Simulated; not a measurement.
# Se4Mo2, a composed functional: a self-consistent calculation at fixed positions

Program: an electronic-structure code (development build), plane waves with its own PAW datasets. The cell is strained, with displaced atoms. It was generated, and needn't be a real material.

## Input

Lengths are in Å, energies in eV and positions fractional. Keys for the starting density, mixing and convergence are left out.

```yaml
crystal:
  lattice:
    - [4.750303, 2.784616, -0.013004]
    - [-1.560413, 2.744742, -0.01032]
    - [-1.574559, 0.883349, 6.235735]
  atoms:
    - { symbol: Se, position: [0.35963, 0.884824, 0.212543] }
    - { symbol: Se, position: [0.885498, 0.432906, 0.206503] }
    - { symbol: Mo, position: [0.133361, 0.506692, 0.938213] }
    - { symbol: Mo, position: [0.693893, 0.979801, 0.999737] }
    - { symbol: Se, position: [0.306857, 0.123195, 0.691744] }
    - { symbol: Se, position: [0.739107, 0.642838, 0.687977] }
kpoints:
  mp_grid: { grid: [4, 6, 3], shift: [0.0, 0.0, 0.5] }
magnetization:
  spin_polarized: false
scf:
  occupations: { method: fermi_dirac }
  lower_state_search: "off"
hamiltonian:
  pseudopotentials: { kind: paw }
  xc: { exchange: slater, correlation: pbe }
basis:
  ecutwfc: 420
```

## Result

- Free energy: -30976.2892 eV per cell, -5162.7149 eV per atom (its zero depends on the PAW datasets)
- Energy extrapolated to zero smearing: -30976.2802 eV per cell
- Valence electrons: 92
- k-points at the start of the run: 38
- Spin: not polarised

Electrons near each atom are the smooth valence density's integral over a sphere (radii in Å: Se 1.40, Mo 1.40). The spheres may overlap, only waves up to 11 Å⁻¹ are summed, and the values aren't ionic charges.

| Atom | Electrons |
|---|---|
| Se 1 | 15.23 |
| Se 2 | 15.94 |
| Mo 3 | 13.04 |
| Mo 4 | 13.43 |
| Se 5 | 15.12 |
| Se 6 | 15.14 |

Long-wave Fourier components of the smooth valence density, as its integral over the cell times exp(-iG·r), in electrons:

| h k l | d, Å | Re | Im |
|---|---|---|---|
| 0 0 1 | 6.239 | 19.7 | 3.43 |
| 1 0 0 | 5.444 | -0.47 | 1.49 |
| 1 0 -1 | 4.445 | 4.78 | 5.93 |
| 1 0 1 | 3.827 | 5.79 | -1.83 |
| 0 0 2 | 3.119 | -21.8 | -20.4 |
| 0 1 0 | 3.065 | -0.82 | 5.05 |
| 0 1 1 | 3.056 | 1.40 | 0.96 |
| 1 0 -2 | 2.901 | -1.13 | -1.10 |
| 1 1 0 | 2.728 | -28.2 | -19.1 |
| 2 0 0 | 2.722 | -24.3 | 14.0 |
| 1 -1 -1 | 2.693 | -23.1 | -13.2 |
| 2 0 -1 | 2.644 | -16.1 | 8.42 |
| 1 1 1 | 2.637 | -12.2 | -3.15 |
| 1 -1 0 | 2.617 | -13.1 | -7.94 |

This state isn't known to be the ground state.
